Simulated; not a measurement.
# As2Ir2La2, PBEsol: a self-consistent calculation at fixed positions

Program: an electronic-structure code (development build), plane waves with its own PAW datasets. The cell is a known structure type with other elements put in, then strained and with its atoms displaced. It was generated, and needn't be a real material.

## Input

Lengths are in Å, energies in eV and positions fractional. Keys for the starting density, mixing and convergence are left out.

```yaml
crystal:
  lattice:
    - [0.001133, 4.21584, -0.0225]
    - [4.175783, 0.001133, 0.001204]
    - [2.086309, 2.148655, -7.503534]
  atoms:
    - { symbol: As, position: [0.017, 0.062804, 0.963513] }
    - { symbol: As, position: [0.790333, 0.220742, 0.518886] }
    - { symbol: Ir, position: [0.153416, 0.155989, 0.681797] }
    - { symbol: Ir, position: [0.959192, 0.38708, 0.171403] }
    - { symbol: La, position: [0.61926, 0.596958, 0.831881] }
    - { symbol: La, position: [0.284877, 0.796794, 0.333453] }
kpoints:
  mp_grid: { grid: [5, 5, 3], shift: [0.5, 0.5, 0.5] }
magnetization:
  spin_polarized: false
scf:
  occupations: { method: fermi_dirac }
  lower_state_search: "off"
hamiltonian:
  pseudopotentials: { kind: paw }
  xc: pbesol
basis:
  ecutwfc: 420
```

## Result

- Free energy: -45550.9286 eV per cell, -7591.8214 eV per atom (its zero depends on the PAW datasets)
- Energy extrapolated to zero smearing: -45550.8678 eV per cell
- Valence electrons: 86
- k-points at the start of the run: 38
- Spin: not polarised

Electrons near each atom are the smooth valence density's integral over a sphere (radii in Å: As 1.40, Ir 1.40, La 1.40). The spheres may overlap, only waves up to 11 Å⁻¹ are summed, and the values aren't ionic charges.

| Atom | Electrons |
|---|---|
| As 1 | 14.82 |
| As 2 | 14.55 |
| Ir 3 | 16.50 |
| Ir 4 | 16.02 |
| La 5 | 8.29 |
| La 6 | 8.25 |

Long-wave Fourier components of the smooth valence density, as its integral over the cell times exp(-iG·r), in electrons:

| h k l | d, Å | Re | Im |
|---|---|---|---|
| 0 0 1 | 7.493 | 0.57 | 5.30 |
| 1 0 1 | 4.069 | 12.1 | -5.75 |
| 1 0 0 | 4.047 | 28.4 | 1.26 |
| 0 1 0 | 4.023 | 7.28 | -25.5 |
| 0 1 1 | 4.022 | 4.38 | 18.0 |
| 0 0 2 | 3.746 | 1.17 | -7.17 |
| 1 0 2 | 3.239 | 4.08 | 0.90 |
| 1 0 -1 | 3.205 | 5.84 | 0.23 |
| 0 1 -1 | 3.205 | -6.73 | -4.86 |
| 0 1 2 | 3.203 | -6.66 | -3.37 |
| 1 1 1 | 2.967 | 0.27 | -2.30 |
| 1 -1 0 | 2.966 | 1.53 | 10.8 |
| 1 1 2 | 2.766 | 13.4 | 19.1 |
| 1 -1 1 | 2.765 | 15.6 | 22.9 |

This state isn't known to be the ground state.
